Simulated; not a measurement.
# YB6, r2SCAN: a self-consistent calculation at fixed positions

Program: an electronic-structure code (development build), plane waves with its own PAW datasets. The cell is a known structure type with other elements put in, at an estimated volume. It was generated, and needn't be a real material.

## Input

Lengths are in Å, energies in eV and positions fractional. Keys for the starting density, mixing and convergence are left out.

```yaml
crystal:
  lattice:
    - [4.109752, 0.0, 0.0]
    - [0.0, 4.109752, 0.0]
    - [0.0, 0.0, 4.109752]
  atoms:
    - { symbol: "Y", position: [0.0, 0.0, 0.0] }
    - { symbol: B, position: [0.5, 0.5, 0.207] }
    - { symbol: B, position: [0.5, 0.5, 0.793] }
    - { symbol: B, position: [0.207, 0.5, 0.5] }
    - { symbol: B, position: [0.793, 0.5, 0.5] }
    - { symbol: B, position: [0.5, 0.207, 0.5] }
    - { symbol: B, position: [0.5, 0.793, 0.5] }
kpoints:
  mp_grid: { grid: [5, 5, 5], shift: [0.0, 0.0, 0.0] }
magnetization:
  spin_polarized: false
scf:
  occupations: { method: methfessel_paxton, width: 0.2457 }
  lower_state_search: "off"
hamiltonian:
  pseudopotentials: { kind: paw }
  xc: r2scan
basis:
  ecutwfc: 500
```

## Result

- Free energy: -4802.0673 eV per cell, -686.0096 eV per atom (its zero depends on the PAW datasets)
- Energy extrapolated to zero smearing: -4802.0643 eV per cell
- Valence electrons: 29
- k-points at the start of the run: 10
- Spin: not polarised

Electrons near each atom are the smooth valence density's integral over a sphere (radii in Å: Y 1.40, B 1.15). The spheres may overlap, only waves up to 11 Å⁻¹ are summed, and the values aren't ionic charges.

| Atom | Electrons |
|---|---|
| Y 1 | 8.69 |
| B 2 | 3.74 |
| B 3 | 3.74 |
| B 4 | 3.74 |
| B 5 | 3.74 |
| B 6 | 3.74 |
| B 7 | 3.74 |

Long-wave Fourier components of the smooth valence density, as its integral over the cell times exp(-iG·r), in electrons:

| h k l | d, Å | Re | Im |
|---|---|---|---|
| 0 0 1 | 4.110 | -0.11 | 0.00 |
| 0 1 0 | 4.110 | -0.11 | 0.00 |
| 1 0 0 | 4.110 | -0.11 | 0.00 |
| 0 1 1 | 2.906 | 6.23 | 0.00 |
| 0 1 -1 | 2.906 | 6.23 | 0.00 |
| 1 0 1 | 2.906 | 6.23 | 0.00 |
| 1 0 -1 | 2.906 | 6.23 | 0.00 |
| 1 1 0 | 2.906 | 6.23 | 0.00 |
| 1 -1 0 | 2.906 | 6.23 | 0.00 |
| 1 1 1 | 2.373 | 5.33 | 0.00 |
| 1 1 -1 | 2.373 | 5.33 | 0.00 |
| 1 -1 1 | 2.373 | 5.33 | 0.00 |
| 1 -1 -1 | 2.373 | 5.33 | 0.00 |
| 0 0 2 | 2.055 | 4.38 | 0.00 |

This state isn't known to be the ground state.
